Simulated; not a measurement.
# SbBr, revPBE: a self-consistent calculation at fixed positions

Program: an electronic-structure code (development build), plane waves with its own PAW datasets. The cell is a known structure type with other elements put in, then strained and with its atoms displaced. It was generated, and needn't be a real material.

## Input

Lengths are in Å, energies in eV and positions fractional. Keys for the starting density, mixing and convergence are left out.

```yaml
crystal:
  lattice:
    - [3.988584, 0.00077, 0.010186]
    - [0.00077, 4.039311, -0.008742]
    - [0.010186, -0.008742, 4.047072]
  atoms:
    - { symbol: Sb, position: [0.996175, 0.000432, 0.066736] }
    - { symbol: Br, position: [0.492749, 0.436422, 0.526225] }
kpoints:
  mp_grid: { grid: [5, 5, 5], shift: [0.5, 0.5, 0.5] }
magnetization:
  spin_polarized: false
scf:
  occupations: { method: fermi_dirac }
  lower_state_search: "off"
hamiltonian:
  pseudopotentials: { kind: paw }
  xc: revpbe
basis:
  ecutwfc: 420
```

## Result

- Free energy: -9277.5542 eV per cell, -4638.7771 eV per atom (its zero depends on the PAW datasets)
- Energy extrapolated to zero smearing: -9277.5240 eV per cell
- Valence electrons: 22
- k-points at the start of the run: 63
- Spin: not polarised

Electrons near each atom are the smooth valence density's integral over a sphere (radii in Å: Sb 1.40, Br 1.40). The spheres may overlap, only waves up to 11 Å⁻¹ are summed, and the values aren't ionic charges.

| Atom | Electrons |
|---|---|
| Sb 1 | 12.68 |
| Br 2 | 5.93 |

Long-wave Fourier components of the smooth valence density, as its integral over the cell times exp(-iG·r), in electrons:

| h k l | d, Å | Re | Im |
|---|---|---|---|
| 0 0 1 | 4.047 | 5.57 | -3.66 |
| 0 1 0 | 4.039 | 6.76 | -1.69 |
| 1 0 0 | 3.989 | 6.41 | 0.06 |
| 0 1 -1 | 2.865 | 9.86 | 4.78 |
| 0 1 1 | 2.853 | 10.2 | -2.84 |
| 1 0 1 | 2.848 | 10.3 | -3.53 |
| 1 1 0 | 2.839 | 10.6 | 1.27 |
| 1 -1 0 | 2.837 | 10.7 | -0.65 |
| 1 0 -1 | 2.834 | 10.0 | 4.11 |
| 1 -1 1 | 2.331 | 5.17 | -1.94 |
| 1 1 1 | 2.325 | 5.03 | -3.10 |
| 1 1 -1 | 2.323 | 5.10 | 2.14 |
| 1 -1 -1 | 2.316 | 4.86 | 3.27 |
| 0 0 2 | 2.023 | 4.76 | -4.70 |

This state isn't known to be the ground state.
